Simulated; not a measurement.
# Te2Au2Sn2, a composed functional: a self-consistent calculation at fixed positions

Program: an electronic-structure code (development build), plane waves with its own PAW datasets. The cell is a known structure type with other elements put in, at an estimated volume. It was generated, and needn't be a real material.

## Input

Lengths are in Å, energies in eV and positions fractional. Keys for the starting density, mixing and convergence are left out.

```yaml
crystal:
  lattice:
    - [4.777704, 0.0, 0.0]
    - [-2.388852, 4.137615, 0.0]
    - [0.0, 0.0, 7.851674]
  atoms:
    - { symbol: Te, position: [0.0, 0.0, 0.9628] }
    - { symbol: Te, position: [0.0, 0.0, 0.4628] }
    - { symbol: Au, position: [0.3333, 0.6667, 0.25] }
    - { symbol: Au, position: [0.6666, 0.3333, 0.75] }
    - { symbol: Sn, position: [0.3333, 0.6667, 0.6705] }
    - { symbol: Sn, position: [0.6666, 0.3333, 0.1705] }
kpoints:
  mp_grid: { grid: [3, 3, 1], shift: [0, 0, 0] }
magnetization:
  spin_polarized: false
scf:
  occupations: { method: fermi_dirac }
hamiltonian:
  pseudopotentials: { kind: paw }
  xc:
    exchange: pbe
    correlation: pbe
    exx: { coeff: 0.416, omega: 0.156 }
basis:
  ecutwfc: 420
```

## Result

The hybrid ran on the mesh above. Its free energy and density were then corrected to a 4×4×3 mesh, by adding the change that a PBE run showed between the two meshes.

- Free energy: -52344.6929 eV per cell, -8724.1155 eV per atom (its zero depends on the PAW datasets)
- Valence electrons: 98
- k-points at the start of the run: 4
- Spin: not polarised

Electrons near each atom are the smooth valence density's integral over a sphere (radii in Å: Te 1.40, Au 1.40, Sn 1.40). The spheres may overlap, only waves up to 11 Å⁻¹ are summed, and the values aren't ionic charges.

| Atom | Electrons |
|---|---|
| Te 1 | 13.99 |
| Te 2 | 13.99 |
| Au 3 | 17.82 |
| Au 4 | 17.82 |
| Sn 5 | 12.05 |
| Sn 6 | 12.05 |

Long-wave Fourier components of the smooth valence density, as its integral over the cell times exp(-iG·r), in electrons:

| h k l | d, Å | Re | Im |
|---|---|---|---|
| 0 1 0 | 4.138 | -1.09 | 0.00 |
| 1 0 0 | 4.138 | -1.10 | -0.01 |
| 1 -1 0 | 4.138 | -1.10 | -0.01 |
| 0 0 2 | 3.926 | -18.7 | -6.32 |
| 0 1 1 | 3.660 | 9.36 | -7.77 |
| 0 1 -1 | 3.660 | -9.36 | -7.77 |
| 1 0 1 | 3.660 | -9.38 | 7.75 |
| 1 0 -1 | 3.660 | 9.37 | 7.75 |
| 1 -1 1 | 3.660 | 9.38 | -7.75 |
| 1 -1 -1 | 3.660 | -9.37 | -7.75 |
| 0 1 2 | 2.848 | 31.2 | 14.5 |
| 0 1 -2 | 2.848 | 31.2 | -14.5 |
| 1 0 2 | 2.848 | 31.3 | 14.5 |
| 1 0 -2 | 2.848 | 31.3 | -14.5 |

This state isn't known to be the ground state.
